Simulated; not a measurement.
# Cl4H4Ca3Eu, PBE: a self-consistent calculation at fixed positions

Program: an electronic-structure code (development build), plane waves with its own PAW datasets. The cell is a crystal's, with a point defect. It was generated, and needn't be a real material.

## Input

Lengths are in Å, energies in eV and positions fractional. Keys for the starting density, mixing and convergence are left out.

```yaml
crystal:
  lattice:
    - [7.585803, 0.004604, 0.01337]
    - [0.002302, 3.794232, 0.008782]
    - [0.01189, 0.015619, 6.754078]
  atoms:
    - { symbol: Cl, position: [0.123018, 0.252197, 0.6441] }
    - { symbol: Cl, position: [0.623743, 0.249675, 0.648136] }
    - { symbol: Cl, position: [0.375469, 0.76608, 0.340931] }
    - { symbol: Cl, position: [0.872952, 0.761863, 0.348888] }
    - { symbol: H, position: [0.368276, 0.237383, 0.999313] }
    - { symbol: H, position: [0.880001, 0.252383, 0.00656] }
    - { symbol: H, position: [0.130011, 0.744383, 0.002902] }
    - { symbol: H, position: [0.624639, 0.740291, 0.995372] }
    - { symbol: Ca, position: [0.124575, 0.250435, 0.187341] }
    - { symbol: Eu, position: [0.627432, 0.255654, 0.199438] }
    - { symbol: Ca, position: [0.370004, 0.741394, 0.811206] }
    - { symbol: Ca, position: [0.872174, 0.74735, 0.800581] }
kpoints:
  mp_grid: { grid: [3, 5, 3], shift: [0.5, 0.5, 0.0] }
magnetization:
  spin_polarized: false
scf:
  occupations: { method: fermi_dirac }
  lower_state_search: "off"
hamiltonian:
  pseudopotentials: { kind: paw }
  xc: pbe
total_charge: 2
basis:
  ecutwfc: 420
```

## Result

- Free energy: -18624.1224 eV per cell, -1552.0102 eV per atom (its zero depends on the PAW datasets)
- Energy extrapolated to zero smearing: -18623.7148 eV per cell
- Valence electrons: 77
- k-points at the start of the run: 23
- Spin: not polarised

Electrons near each atom are the smooth valence density's integral over a sphere (radii in Å: Cl 1.28, H 0.66, Ca 1.40, Eu 1.40). The spheres may overlap, only waves up to 11 Å⁻¹ are summed, and the values aren't ionic charges.

| Atom | Electrons |
|---|---|
| Cl 1 | 6.16 |
| Cl 2 | 6.17 |
| Cl 3 | 6.16 |
| Cl 4 | 6.17 |
| H 5 | 0.64 |
| H 6 | 0.64 |
| H 7 | 0.63 |
| H 8 | 0.64 |
| Ca 9 | 8.39 |
| Eu 10 | 14.47 |
| Ca 11 | 8.36 |
| Ca 12 | 8.34 |

Long-wave Fourier components of the smooth valence density, as its integral over the cell times exp(-iG·r), in electrons:

| h k l | d, Å | Re | Im |
|---|---|---|---|
| 1 0 0 | 7.586 | -4.15 | 4.50 |
| 0 0 1 | 6.754 | 3.29 | -6.11 |
| 1 0 1 | 5.053 | 2.55 | 4.26 |
| 1 0 -1 | 5.035 | -5.09 | -3.66 |
| 0 1 0 | 3.794 | -0.17 | -4.82 |
| 2 0 0 | 3.793 | -0.95 | -4.80 |
| 1 1 0 | 3.395 | 3.42 | 2.70 |
| 1 -1 0 | 3.392 | -2.93 | -3.07 |
| 0 0 2 | 3.377 | -24.0 | -3.20 |
| 0 1 1 | 3.314 | -14.5 | -1.63 |
| 2 0 1 | 3.312 | -14.1 | -1.07 |
| 2 0 -1 | 3.302 | 13.3 | -0.88 |
| 0 1 -1 | 3.301 | 13.1 | -0.29 |
| 1 0 2 | 3.089 | 4.21 | -2.36 |

This state isn't known to be the ground state.
